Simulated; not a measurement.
# Cs2Co2Cl6, a composed functional: a self-consistent calculation at fixed positions

Program: an electronic-structure code (development build), plane waves with its own PAW datasets. The cell is strained, with displaced atoms. It was generated, and needn't be a real material.

## Input

Lengths are in Å, energies in eV and positions fractional. Keys for the starting density, mixing and convergence are left out.

```yaml
crystal:
  lattice:
    - [7.151504, 0.090749, 0.000971]
    - [-3.497161, 6.362019, -0.026603]
    - [0.000814, -0.025256, 5.931105]
  atoms:
    - { symbol: Cs, position: [0.293474, 0.620959, 0.706941] }
    - { symbol: Cs, position: [0.652669, 0.3058, 0.240625] }
    - { symbol: Co, position: [0.989773, 0.963745, 0.014902] }
    - { symbol: Co, position: [0.02051, 0.998651, 0.491246] }
    - { symbol: Cl, position: [0.188298, 0.860097, 0.229528] }
    - { symbol: Cl, position: [0.281807, 0.137735, 0.795953] }
    - { symbol: Cl, position: [0.167137, 0.315267, 0.267439] }
    - { symbol: Cl, position: [0.868782, 0.196171, 0.741133] }
    - { symbol: Cl, position: [0.728351, 0.863668, 0.195944] }
    - { symbol: Cl, position: [0.883692, 0.741302, 0.754795] }
kpoints:
  mp_grid: { grid: [3, 3, 3], shift: [0.5, 0.0, 0.0] }
magnetization:
  spin_polarized: false
scf:
  occupations: { method: fermi_dirac }
  lower_state_search: "off"
hamiltonian:
  pseudopotentials: { kind: paw }
  xc: { exchange: rpw86, correlation: lyp }
basis:
  ecutwfc: 420
```

## Result

- Free energy: -28335.9566 eV per cell, -2833.5957 eV per atom (its zero depends on the PAW datasets)
- Energy extrapolated to zero smearing: -28335.7955 eV per cell
- Valence electrons: 94
- k-points at the start of the run: 14
- Spin: not polarised

Electrons near each atom are the smooth valence density's integral over a sphere (radii in Å: Cs 1.40, Co 1.39, Cl 1.28). The spheres may overlap, only waves up to 11 Å⁻¹ are summed, and the values aren't ionic charges.

| Atom | Electrons |
|---|---|
| Cs 1 | 6.67 |
| Cs 2 | 6.66 |
| Co 3 | 17.22 |
| Co 4 | 16.36 |
| Cl 5 | 6.26 |
| Cl 6 | 6.27 |
| Cl 7 | 6.22 |
| Cl 8 | 6.20 |
| Cl 9 | 6.43 |
| Cl 10 | 6.37 |

Long-wave Fourier components of the smooth valence density, as its integral over the cell times exp(-iG·r), in electrons:

| h k l | d, Å | Re | Im |
|---|---|---|---|
| 0 1 0 | 6.406 | 34.7 | 1.25 |
| 1 0 0 | 6.311 | 37.3 | -4.31 |
| 1 -1 0 | 6.178 | 33.1 | -4.21 |
| 0 0 1 | 5.931 | 2.21 | -2.31 |
| 0 1 -1 | 4.370 | 4.56 | 7.15 |
| 0 1 1 | 4.334 | 1.54 | -0.10 |
| 1 0 -1 | 4.330 | -2.58 | 2.45 |
| 1 0 1 | 4.314 | 1.73 | 6.25 |
| 1 -1 1 | 4.288 | -0.39 | -4.63 |
| 1 -1 -1 | 4.269 | 4.24 | -1.46 |
| 1 1 0 | 3.707 | 27.5 | 5.44 |
| 1 -2 0 | 3.627 | 25.9 | -12.9 |
| 2 -1 0 | 3.575 | 26.9 | -3.24 |
| 0 2 0 | 3.203 | 10.7 | 8.55 |

This state isn't known to be the ground state.
